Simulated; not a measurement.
# P2Y2Rb2O6C2H2, PBE: a self-consistent calculation at fixed positions

Program: an electronic-structure code (development build), plane waves with its own PAW datasets. The cell is a stack of two films. It was generated, and needn't be a real material.

## Input

Lengths are in Å, energies in eV and positions fractional. Keys for the starting density, mixing and convergence are left out.

```yaml
crystal:
  lattice:
    - [3.824548, -0.038591, 0.021919]
    - [-0.087623, 5.545861, 0.014715]
    - [0.066413, 0.031346, 11.791727]
  atoms:
    - { symbol: P, position: [0.80087, 0.1746, 0.083137] }
    - { symbol: P, position: [0.319847, 0.661059, 0.246596] }
    - { symbol: "Y", position: [0.803389, 0.652054, 0.085332] }
    - { symbol: "Y", position: [0.311413, 0.156449, 0.245308] }
    - { symbol: Rb, position: [0.170227, 0.430015, 0.855768] }
    - { symbol: Rb, position: [0.468891, 0.496984, 0.467356] }
    - { symbol: O, position: [0.369785, 0.93396, 0.895325] }
    - { symbol: O, position: [0.23326, 0.992444, 0.427298] }
    - { symbol: O, position: [0.679407, 0.739143, 0.754467] }
    - { symbol: O, position: [0.981188, 0.193146, 0.566714] }
    - { symbol: O, position: [0.656857, 0.133819, 0.756117] }
    - { symbol: O, position: [0.973099, 0.794545, 0.565905] }
    - { symbol: C, position: [0.549723, 0.948188, 0.800832] }
    - { symbol: C, position: [0.079139, 0.97837, 0.529387] }
    - { symbol: H, position: [0.781521, 0.803921, 0.695766] }
    - { symbol: H, position: [0.839867, 0.137876, 0.634457] }
kpoints:
  mp_grid: { grid: [5, 3, 2], shift: [0.0, 0.0, 0.5] }
magnetization:
  spin_polarized: false
scf:
  occupations: { method: cold, width: 0.1108 }
  lower_state_search: "off"
hamiltonian:
  pseudopotentials: { kind: paw }
  xc: pbe
total_charge: 1
basis:
  ecutwfc: 420
```

## Result

- Free energy: -19691.8658 eV per cell, -1230.7416 eV per atom (its zero depends on the PAW datasets)
- Energy extrapolated to zero smearing: -19691.8720 eV per cell
- Valence electrons: 95
- k-points at the start of the run: 15
- Spin: not polarised

Electrons near each atom are the smooth valence density's integral over a sphere (radii in Å: P 1.39, Y 1.40, Rb 1.40, O 0.95, C 1.06, H 0.66). The spheres may overlap, only waves up to 11 Å⁻¹ are summed, and the values aren't ionic charges.

| Atom | Electrons |
|---|---|
| P 1 | 4.47 |
| P 2 | 4.52 |
| Y 3 | 8.89 |
| Y 4 | 8.90 |
| Rb 5 | 7.49 |
| Rb 6 | 7.53 |
| O 7 | 5.86 |
| O 8 | 5.89 |
| O 9 | 6.12 |
| O 10 | 6.06 |
| O 11 | 6.06 |
| O 12 | 6.14 |
| C 13 | 5.88 |
| C 14 | 6.17 |
| H 15 | 1.40 |
| H 16 | 1.00 |

Long-wave Fourier components of the smooth valence density, as its integral over the cell times exp(-iG·r), in electrons:

| h k l | d, Å | Re | Im |
|---|---|---|---|
| 0 0 1 | 11.791 | -4.19 | 5.74 |
| 0 0 2 | 5.896 | -0.86 | -0.30 |
| 0 1 0 | 5.545 | 10.7 | 2.25 |
| 0 1 1 | 5.028 | -9.41 | 7.21 |
| 0 1 -1 | 5.007 | -2.48 | -2.56 |
| 0 1 2 | 4.050 | -1.53 | 5.31 |
| 0 1 -2 | 4.028 | -5.81 | 2.07 |
| 0 0 3 | 3.930 | -21.6 | -1.90 |
| 1 0 0 | 3.823 | -1.00 | -3.48 |
| 1 0 1 | 3.649 | -17.6 | 6.94 |
| 1 0 -1 | 3.625 | 4.65 | 6.18 |
| 1 0 2 | 3.225 | 31.1 | -16.0 |
| 0 1 3 | 3.215 | 7.25 | 5.01 |
| 0 1 -3 | 3.198 | -6.20 | -4.30 |

This state isn't known to be the ground state.
